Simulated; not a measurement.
# NaCd4As3, PBE0: a self-consistent calculation at fixed positions

Program: an electronic-structure code (development build), plane waves with its own PAW datasets. The cell matches entry 4326071 of the Crystallography Open Database, at 0.995 times its volume per atom.

## Input

Lengths are in Å, energies in eV and positions fractional. Keys for the starting density, mixing and convergence are left out.

```yaml
crystal:
  lattice:
    - [2.223588, 3.851361, 0.0]
    - [-2.223588, 3.851361, 0.0]
    - [0.0, -2.567574, 11.208289]
  atoms:
    - { symbol: Na, position: [0.5, 0.5, 0.5] }
    - { symbol: Cd, position: [0.09568, 0.09568, 0.28704] }
    - { symbol: Cd, position: [0.90432, 0.90432, 0.71296] }
    - { symbol: Cd, position: [0.29908, 0.29908, 0.89724] }
    - { symbol: Cd, position: [0.70092, 0.70092, 0.10276] }
    - { symbol: As, position: [0.22053, 0.22053, 0.66159] }
    - { symbol: As, position: [0.77947, 0.77947, 0.33841] }
    - { symbol: As, position: [0.0, 0.0, 0.0] }
kpoints:
  mp_grid: { grid: [3, 3, 1], shift: [0, 0, 0] }
magnetization:
  spin_polarized: false
scf:
  occupations: { method: fermi_dirac }
hamiltonian:
  pseudopotentials: { kind: paw }
  xc: pbe0
basis:
  ecutwfc: 420
```

## Result

The hybrid ran on the mesh above. Its free energy and density were then corrected to a 5×5×2 mesh, by adding the change that a PBE run showed between the two meshes.

- Free energy: -49090.3719 eV per cell, -6136.2965 eV per atom (its zero depends on the PAW datasets)
- Valence electrons: 134
- k-points at the start of the run: 4
- Spin: not polarised

Electrons near each atom are the smooth valence density's integral over a sphere (radii in Å: Na 1.40, Cd 1.40, As 1.40). The spheres may overlap, only waves up to 11 Å⁻¹ are summed, and the values aren't ionic charges.

| Atom | Electrons |
|---|---|
| Na 1 | 8.23 |
| Cd 2 | 18.78 |
| Cd 3 | 18.78 |
| Cd 4 | 18.69 |
| Cd 5 | 18.69 |
| As 6 | 14.17 |
| As 7 | 14.17 |
| As 8 | 14.10 |

Long-wave Fourier components of the smooth valence density, as its integral over the cell times exp(-iG·r), in electrons:

| h k l | d, Å | Re | Im |
|---|---|---|---|
| 0 0 1 | 11.208 | 12.4 | 0.00 |
| 0 0 2 | 5.604 | -12.3 | 0.00 |
| 0 1 0 | 3.826 | 24.7 | 0.00 |
| 1 0 0 | 3.826 | 24.7 | 0.00 |
| 1 1 -1 | 3.826 | 24.7 | 0.00 |
| 0 1 -1 | 3.754 | -16.7 | 0.00 |
| 1 0 -1 | 3.754 | -16.7 | 0.00 |
| 1 1 0 | 3.754 | -16.7 | 0.00 |
| 0 0 3 | 3.736 | 35.9 | 0.00 |
| 0 1 1 | 3.501 | 22.5 | 0.00 |
| 1 0 1 | 3.501 | 22.5 | 0.00 |
| 1 1 -2 | 3.501 | 22.5 | 0.00 |
| 0 1 -2 | 3.342 | -36.0 | 0.00 |
| 1 0 -2 | 3.342 | -36.0 | 0.00 |

This state isn't known to be the ground state.
